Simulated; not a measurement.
# Sr5Cl10, PBEsol: a self-consistent calculation at fixed positions

Program: an electronic-structure code (development build), plane waves with its own PAW datasets. The cell is a slab in vacuum. It was generated, and needn't be a real material.

## Input

Lengths are in Å, energies in eV and positions fractional. Keys for the starting density, mixing and convergence are left out.

```yaml
crystal:
  lattice:
    - [5.256599, 0.0, 0.0]
    - [2.519514, -4.16059, 0.0]
    - [0.0, 0.0, 32.031679]
  atoms:
    - { symbol: Sr, position: [0.167631, 0.169069, 0.046034] }
    - { symbol: Sr, position: [0.493576, 0.452962, 0.194735] }
    - { symbol: Sr, position: [0.84453, 0.845294, 0.312797] }
    - { symbol: Sr, position: [0.045055, 0.238514, 0.437369] }
    - { symbol: Sr, position: [0.449853, 0.580981, 0.568678] }
    - { symbol: Cl, position: [0.530258, 0.434382, 0.097995] }
    - { symbol: Cl, position: [0.879204, 0.777116, 0.215793] }
    - { symbol: Cl, position: [0.11443, 0.206951, 0.360548] }
    - { symbol: Cl, position: [0.391562, 0.561129, 0.478239] }
    - { symbol: Cl, position: [0.694293, 0.923502, 0.604331] }
    - { symbol: Cl, position: [0.857101, 0.802482, 0.033638] }
    - { symbol: Cl, position: [0.157121, 0.164682, 0.163145] }
    - { symbol: Cl, position: [0.406844, 0.48626, 0.278331] }
    - { symbol: Cl, position: [0.724249, 0.867734, 0.417407] }
    - { symbol: Cl, position: [0.039526, 0.226303, 0.535082] }
kpoints:
  mp_grid: { grid: [4, 4, 1], shift: [0.0, 0.0, 0.0] }
magnetization:
  spin_polarized: false
scf:
  occupations: { method: fermi_dirac }
  lower_state_search: "off"
hamiltonian:
  pseudopotentials: { kind: paw }
  xc: pbesol
basis:
  ecutwfc: 420
```

## Result

- Free energy: -28103.1122 eV per cell, -1873.5408 eV per atom (its zero depends on the PAW datasets)
- Energy extrapolated to zero smearing: -28103.1121 eV per cell
- Valence electrons: 120
- k-points at the start of the run: 10
- Spin: not polarised

Electrons near each atom are the smooth valence density's integral over a sphere (radii in Å: Sr 1.40, Cl 1.28). The spheres may overlap, only waves up to 11 Å⁻¹ are summed, and the values aren't ionic charges.

| Atom | Electrons |
|---|---|
| Sr 1 | 7.93 |
| Sr 2 | 8.01 |
| Sr 3 | 7.93 |
| Sr 4 | 8.08 |
| Sr 5 | 7.98 |
| Cl 6 | 6.16 |
| Cl 7 | 6.24 |
| Cl 8 | 6.28 |
| Cl 9 | 6.21 |
| Cl 10 | 6.21 |
| Cl 11 | 6.24 |
| Cl 12 | 6.20 |
| Cl 13 | 6.27 |
| Cl 14 | 6.24 |
| Cl 15 | 6.23 |

Long-wave Fourier components of the smooth valence density, as its integral over the cell times exp(-iG·r), in electrons:

| h k l | d, Å | Re | Im |
|---|---|---|---|
| 0 0 1 | 32.032 | -22.5 | -50.0 |
| 0 0 2 | 16.016 | 16.4 | -16.2 |
| 0 0 3 | 10.677 | -6.68 | -0.83 |
| 0 0 4 | 8.008 | 2.90 | -12.1 |
| 0 0 5 | 6.406 | 14.7 | -7.68 |
| 0 0 6 | 5.339 | -7.22 | -11.5 |
| 0 0 7 | 4.576 | 6.27 | -22.4 |
| 1 0 0 | 4.496 | 3.24 | -0.74 |
| 1 0 1 | 4.453 | -1.65 | -6.69 |
| 1 0 -1 | 4.453 | 1.72 | 2.92 |
| 1 1 0 | 4.391 | 0.52 | 1.56 |
| 1 1 1 | 4.351 | 4.13 | 4.33 |
| 1 1 -1 | 4.351 | -7.98 | 4.96 |
| 1 0 2 | 4.329 | 3.11 | 8.41 |

This state isn't known to be the ground state.
